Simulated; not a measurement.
# Re, r2SCAN: a self-consistent calculation at fixed positions

Program: an electronic-structure code (development build), plane waves with its own PAW datasets. The system is an isolated atom, molecule or cluster in a periodic box.

## Input

Lengths are in Å, energies in eV and positions fractional. Keys for the starting density, mixing and convergence are left out.

```yaml
crystal:
  lattice:
    - [9.75314, 0.0, 0.0]
    - [0.0, 9.75314, 0.0]
    - [0.0, 0.0, 9.75314]
  atoms:
    - { symbol: Re, position: [0.5, 0.5, 0.5], spin: 4.0 }
kpoints:
  mp_grid: { grid: [1, 1, 1], shift: [0.0, 0.0, 0.0] }
magnetization:
  spin_polarized: true
scf:
  occupations: { method: gaussian, width: 0.0164 }
  lower_state_search: "off"
hamiltonian:
  pseudopotentials: { kind: paw }
  xc: r2scan
basis:
  ecutwfc: 500
```

## Result

- Free energy: -10873.2777 eV per cell, -10873.2777 eV per atom (its zero depends on the PAW datasets)
- Valence electrons: 15
- Spin: collinear
- Total spin moment of the cell: about -5.0 μB

Electrons near each atom are the smooth valence density's integral over a sphere (radii in Å: Re 1.40). The spheres may overlap, only waves up to 11 Å⁻¹ are summed, and the values aren't ionic charges. The spin moments are the program's own, from other spheres that don't overlap.

| Atom | Electrons | Spin moment, μB |
|---|---|---|
| Re 1 | 12.92 | -5.00 |

Long-wave Fourier components of the smooth valence density, as its integral over the cell times exp(-iG·r), in electrons:

| h k l | d, Å | Re | Im |
|---|---|---|---|
| 0 0 1 | 9.753 | -14.0 | 0.00 |
| 0 1 0 | 9.753 | -14.0 | 0.00 |
| 1 0 0 | 9.753 | -14.0 | 0.00 |
| 0 1 1 | 6.896 | 13.1 | 0.00 |
| 0 1 -1 | 6.896 | 13.1 | 0.00 |
| 1 0 1 | 6.896 | 13.1 | 0.00 |
| 1 0 -1 | 6.896 | 13.1 | 0.00 |
| 1 1 0 | 6.896 | 13.1 | 0.00 |
| 1 -1 0 | 6.896 | 13.1 | 0.00 |
| 1 1 1 | 5.631 | -12.3 | 0.00 |
| 1 1 -1 | 5.631 | -12.3 | 0.00 |
| 1 -1 1 | 5.631 | -12.3 | 0.00 |
| 1 -1 -1 | 5.631 | -12.3 | 0.00 |
| 0 0 2 | 4.877 | 11.6 | 0.00 |

This state isn't known to be the ground state.
